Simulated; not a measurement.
# Li4Y3ErO8, PBE: a self-consistent calculation at fixed positions

Program: an electronic-structure code (development build), plane waves with its own PAW datasets. The cell is a crystal's, with a point defect. It was generated, and needn't be a real material.

## Input

Lengths are in Å, energies in eV and positions fractional. Keys for the starting density, mixing and convergence are left out.

```yaml
crystal:
  lattice:
    - [6.161963, 0.010915, 0.020508]
    - [0.011031, 6.307883, 0.014291]
    - [-2.993968, 0.007239, 5.424532]
  atoms:
    - { symbol: Li, position: [0.217326, 0.65828, 0.98689] }
    - { symbol: Li, position: [0.70602, 0.110555, 0.495238] }
    - { symbol: Li, position: [0.734305, 0.369161, 0.990172] }
    - { symbol: Li, position: [0.240163, 0.872631, 0.511949] }
    - { symbol: "Y", position: [0.276745, 0.144594, 0.003122] }
    - { symbol: "Y", position: [0.739497, 0.623465, 0.514727] }
    - { symbol: "Y", position: [0.799599, 0.898474, 0.997147] }
    - { symbol: Er, position: [0.296468, 0.388986, 0.508664] }
    - { symbol: O, position: [0.025093, 0.194736, 0.199731] }
    - { symbol: O, position: [0.034572, 0.643426, 0.35901] }
    - { symbol: O, position: [0.026082, 0.850671, 0.833024] }
    - { symbol: O, position: [0.998134, 0.365519, 0.69824] }
    - { symbol: O, position: [0.485318, 0.093059, 0.76079] }
    - { symbol: O, position: [0.571218, 0.600742, 0.746364] }
    - { symbol: O, position: [0.582787, 0.865761, 0.276637] }
    - { symbol: O, position: [0.490481, 0.43401, 0.271895] }
kpoints:
  mp_grid: { grid: [4, 3, 4], shift: [0.0, 0.0, 0.0] }
magnetization:
  spin_polarized: false
scf:
  occupations: { method: fermi_dirac }
  lower_state_search: "off"
hamiltonian:
  pseudopotentials: { kind: paw }
  xc: pbe
basis:
  ecutwfc: 420
```

## Result

- Free energy: -29012.1144 eV per cell, -1813.2572 eV per atom (its zero depends on the PAW datasets)
- Energy extrapolated to zero smearing: -29011.7703 eV per cell
- Valence electrons: 115
- k-points at the start of the run: 26
- Spin: not polarised

Electrons near each atom are the smooth valence density's integral over a sphere (radii in Å: Li 1.40, Y 1.40, Er 1.40, O 0.95). The spheres may overlap, only waves up to 11 Å⁻¹ are summed, and the values aren't ionic charges.

| Atom | Electrons |
|---|---|
| Li 1 | 3.79 |
| Li 2 | 2.89 |
| Li 3 | 3.10 |
| Li 4 | 3.13 |
| Y 5 | 8.90 |
| Y 6 | 9.63 |
| Y 7 | 9.09 |
| Er 8 | 20.27 |
| O 9 | 5.66 |
| O 10 | 5.66 |
| O 11 | 5.76 |
| O 12 | 5.64 |
| O 13 | 5.68 |
| O 14 | 5.74 |
| O 15 | 5.69 |
| O 16 | 5.74 |

Long-wave Fourier components of the smooth valence density, as its integral over the cell times exp(-iG·r), in electrons:

| h k l | d, Å | Re | Im |
|---|---|---|---|
| 0 1 0 | 6.308 | -11.6 | -5.79 |
| 0 0 1 | 5.434 | -12.8 | 2.83 |
| 1 0 0 | 5.405 | -3.83 | -8.50 |
| 1 0 -1 | 5.316 | 8.69 | 8.84 |
| 0 1 1 | 4.127 | 28.1 | 3.64 |
| 1 1 0 | 4.115 | -17.6 | 12.2 |
| 0 1 -1 | 4.108 | 28.3 | 2.95 |
| 1 -1 0 | 4.093 | 25.5 | 3.92 |
| 1 1 -1 | 4.066 | 6.39 | -7.27 |
| 1 -1 -1 | 4.063 | -12.3 | -4.73 |
| 0 2 0 | 3.154 | 1.52 | 10.2 |
| 1 0 1 | 3.150 | 6.39 | 8.33 |
| 1 0 -2 | 3.097 | 3.07 | -11.8 |
| 2 0 -1 | 3.080 | 9.37 | -1.45 |

This state isn't known to be the ground state.
